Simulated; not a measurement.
# As2B3, PBEsol: a self-consistent calculation at fixed positions

Program: an electronic-structure code (development build), plane waves with its own PAW datasets. The cell is a crystal's, with a point defect. It was generated, and needn't be a real material.

## Input

Lengths are in Å, energies in eV and positions fractional. Keys for the starting density, mixing and convergence are left out.

```yaml
crystal:
  lattice:
    - [4.840315, 2.828472, -0.010711]
    - [-1.605048, 2.81394, -0.006201]
    - [-0.002402, -0.009016, 3.380854]
  atoms:
    - { symbol: As, position: [0.998318, 0.963561, 0.992956] }
    - { symbol: As, position: [0.493481, 0.486382, 0.972685] }
    - { symbol: B, position: [0.149261, 0.502126, 0.478114] }
    - { symbol: B, position: [0.338792, 0.939997, 0.490706] }
    - { symbol: B, position: [0.851553, 0.518177, 0.525713] }
kpoints:
  mp_grid: { grid: [3, 6, 5], shift: [0.0, 0.0, 0.0] }
magnetization:
  spin_polarized: false
scf:
  occupations: { method: fermi_dirac }
  lower_state_search: "off"
hamiltonian:
  pseudopotentials: { kind: paw }
  xc: pbesol
basis:
  ecutwfc: 420
```

## Result

- Free energy: -10078.6163 eV per cell, -2015.7233 eV per atom (its zero depends on the PAW datasets)
- Energy extrapolated to zero smearing: -10078.5838 eV per cell
- Valence electrons: 39
- k-points at the start of the run: 46
- Spin: not polarised

Electrons near each atom are the smooth valence density's integral over a sphere (radii in Å: As 1.40, B 1.15). The spheres may overlap, only waves up to 11 Å⁻¹ are summed, and the values aren't ionic charges.

| Atom | Electrons |
|---|---|
| As 1 | 14.07 |
| As 2 | 13.90 |
| B 3 | 3.04 |
| B 4 | 2.69 |
| B 5 | 2.69 |

Long-wave Fourier components of the smooth valence density, as its integral over the cell times exp(-iG·r), in electrons:

| h k l | d, Å | Re | Im |
|---|---|---|---|
| 1 0 0 | 5.606 | 1.55 | -2.38 |
| 0 0 1 | 3.381 | 16.5 | 2.26 |
| 0 1 0 | 3.239 | -1.81 | 2.25 |
| 1 0 -1 | 2.900 | -0.40 | 1.98 |
| 1 0 1 | 2.890 | -1.00 | -0.37 |
| 1 1 0 | 2.817 | 17.1 | 2.45 |
| 2 0 0 | 2.803 | 17.8 | 1.97 |
| 1 -1 0 | 2.792 | 16.5 | -3.23 |
| 0 1 -1 | 2.344 | 0.78 | 1.86 |
| 0 1 1 | 2.334 | 0.84 | -0.35 |
| 1 1 -1 | 2.170 | 16.1 | 1.63 |
| 2 0 -1 | 2.162 | 16.1 | -1.30 |
| 1 1 1 | 2.159 | 15.7 | 4.82 |
| 1 -1 1 | 2.154 | 16.5 | -0.01 |

This state isn't known to be the ground state.
